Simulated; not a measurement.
# Au2F12Ca, PBE: a self-consistent calculation at fixed positions

Program: an electronic-structure code (development build), plane waves with its own PAW datasets. The cell is strained, with displaced atoms. It was generated, and needn't be a real material.

## Input

Lengths are in Å, energies in eV and positions fractional. Keys for the starting density, mixing and convergence are left out.

```yaml
crystal:
  lattice:
    - [5.08504, -0.006741, -0.009192]
    - [-0.006741, 5.087628, 0.003811]
    - [-0.015436, 0.006399, 8.683496]
  atoms:
    - { symbol: Au, position: [0.975021, 0.514192, 0.282531] }
    - { symbol: Au, position: [0.506532, 0.007316, 0.715745] }
    - { symbol: F, position: [0.256093, 0.784338, 0.271356] }
    - { symbol: F, position: [0.757433, 0.762698, 0.725666] }
    - { symbol: F, position: [0.71921, 0.24049, 0.290217] }
    - { symbol: F, position: [0.222547, 0.279511, 0.720302] }
    - { symbol: F, position: [0.988772, 0.532646, 0.066951] }
    - { symbol: F, position: [0.474136, 0.998502, 0.945751] }
    - { symbol: F, position: [0.974974, 0.496822, 0.504471] }
    - { symbol: F, position: [0.482656, 0.993932, 0.490899] }
    - { symbol: Ca, position: [0.996331, 0.997364, 0.997998] }
    - { symbol: F, position: [0.244872, 0.225572, 0.278035] }
    - { symbol: F, position: [0.249827, 0.716377, 0.722064] }
    - { symbol: F, position: [0.727207, 0.755308, 0.285857] }
    - { symbol: F, position: [0.728426, 0.269145, 0.724798] }
kpoints:
  mp_grid: { grid: [4, 4, 2], shift: [0.5, 0.0, 0.5] }
magnetization:
  spin_polarized: false
scf:
  occupations: { method: fermi_dirac }
  lower_state_search: "off"
hamiltonian:
  pseudopotentials: { kind: paw }
  xc: pbe
basis:
  ecutwfc: 420
```

## Result

- Free energy: -37801.1955 eV per cell, -2520.0797 eV per atom (its zero depends on the PAW datasets)
- Energy extrapolated to zero smearing: -37801.1936 eV per cell
- Valence electrons: 132
- k-points at the start of the run: 16
- Spin: not polarised

Electrons near each atom are the smooth valence density's integral over a sphere (radii in Å: Au 1.40, F 0.96, Ca 1.40). The spheres may overlap, only waves up to 11 Å⁻¹ are summed, and the values aren't ionic charges.

| Atom | Electrons |
|---|---|
| Au 1 | 18.93 |
| Au 2 | 19.03 |
| F 3 | 6.63 |
| F 4 | 6.76 |
| F 5 | 6.65 |
| F 6 | 6.62 |
| F 7 | 6.75 |
| F 8 | 6.68 |
| F 9 | 6.61 |
| F 10 | 6.57 |
| Ca 11 | 8.14 |
| F 12 | 6.62 |
| F 13 | 6.64 |
| F 14 | 6.79 |
| F 15 | 6.81 |

Long-wave Fourier components of the smooth valence density, as its integral over the cell times exp(-iG·r), in electrons:

| h k l | d, Å | Re | Im |
|---|---|---|---|
| 0 0 1 | 8.683 | -9.55 | -0.47 |
| 0 1 0 | 5.088 | 7.75 | 2.19 |
| 1 0 0 | 5.085 | 5.64 | 2.56 |
| 1 0 -1 | 4.395 | 5.70 | 27.5 |
| 0 1 1 | 4.393 | 9.52 | 28.5 |
| 0 1 -1 | 4.387 | 4.76 | -25.2 |
| 1 0 1 | 4.381 | 9.02 | -31.4 |
| 0 0 2 | 4.342 | -44.4 | 0.82 |
| 1 -1 0 | 3.601 | -42.2 | -6.41 |
| 1 1 0 | 3.592 | -42.8 | -1.20 |
| 1 -1 -1 | 3.331 | 18.3 | -0.76 |
| 1 -1 1 | 3.322 | 5.21 | -0.44 |
| 1 1 -1 | 3.321 | 16.8 | 0.73 |
| 1 1 1 | 3.317 | 6.90 | 2.48 |

This state isn't known to be the ground state.
